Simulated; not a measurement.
# PuSn3, PBE: a self-consistent calculation at fixed positions

Program: an electronic-structure code (development build), plane waves with its own PAW datasets. The cell matches entry 1537745 of the Crystallography Open Database, at 1.020 times its volume per atom.

## Input

Lengths are in Å, energies in eV and positions fractional. Keys for the starting density, mixing and convergence are left out.

```yaml
crystal:
  lattice:
    - [4.66148, 0.0, 0.0]
    - [0.0, 4.66148, 0.0]
    - [0.0, 0.0, 4.66148]
  atoms:
    - { symbol: Pu, position: [0.0, 0.0, 0.0] }
    - { symbol: Sn, position: [0.0, 0.5, 0.5] }
    - { symbol: Sn, position: [0.5, 0.0, 0.5] }
    - { symbol: Sn, position: [0.5, 0.5, 0.0] }
kpoints:
  mp_grid: { grid: [4, 4, 4], shift: [0.0, 0.0, 0.0] }
magnetization:
  spin_polarized: false
scf:
  occupations: { method: cold, width: 0.0662 }
  lower_state_search: "off"
hamiltonian:
  pseudopotentials: { kind: paw }
  xc: pbe
basis:
  ecutwfc: 420
```

## Result

- Free energy: -33143.6051 eV per cell, -8285.9013 eV per atom (its zero depends on the PAW datasets)
- Energy extrapolated to zero smearing: -33143.6001 eV per cell
- Valence electrons: 58
- k-points at the start of the run: 10
- Spin: not polarised

Electrons near each atom are the smooth valence density's integral over a sphere (radii in Å: Pu 1.40, Sn 1.40). The spheres may overlap, only waves up to 11 Å⁻¹ are summed, and the values aren't ionic charges.

| Atom | Electrons |
|---|---|
| Pu 1 | 13.23 |
| Sn 2 | 12.24 |
| Sn 3 | 12.24 |
| Sn 4 | 12.24 |

Long-wave Fourier components of the smooth valence density, as the integral over the cell of the density times exp(-iG·r), in electrons:

| h k l | d, Å | Re | Im |
|---|---|---|---|
| 0 0 1 | 4.662 | 0.45 | 0.00 |
| 0 1 0 | 4.662 | 0.45 | 0.00 |
| 1 0 0 | 4.662 | 0.45 | 0.00 |
| 0 1 1 | 3.296 | -0.59 | 0.00 |
| 0 1 -1 | 3.296 | -0.59 | 0.00 |
| 1 0 1 | 3.296 | -0.59 | 0.00 |
| 1 0 -1 | 3.296 | -0.59 | 0.00 |
| 1 1 0 | 3.296 | -0.59 | 0.00 |
| 1 -1 0 | 3.296 | -0.59 | 0.00 |
| 1 1 1 | 2.691 | 28.3 | 0.00 |
| 1 1 -1 | 2.691 | 28.3 | 0.00 |
| 1 -1 1 | 2.691 | 28.3 | 0.00 |
| 1 -1 -1 | 2.691 | 28.3 | 0.00 |
| 0 0 2 | 2.331 | 23.8 | 0.00 |

This state isn't known to be the ground state.
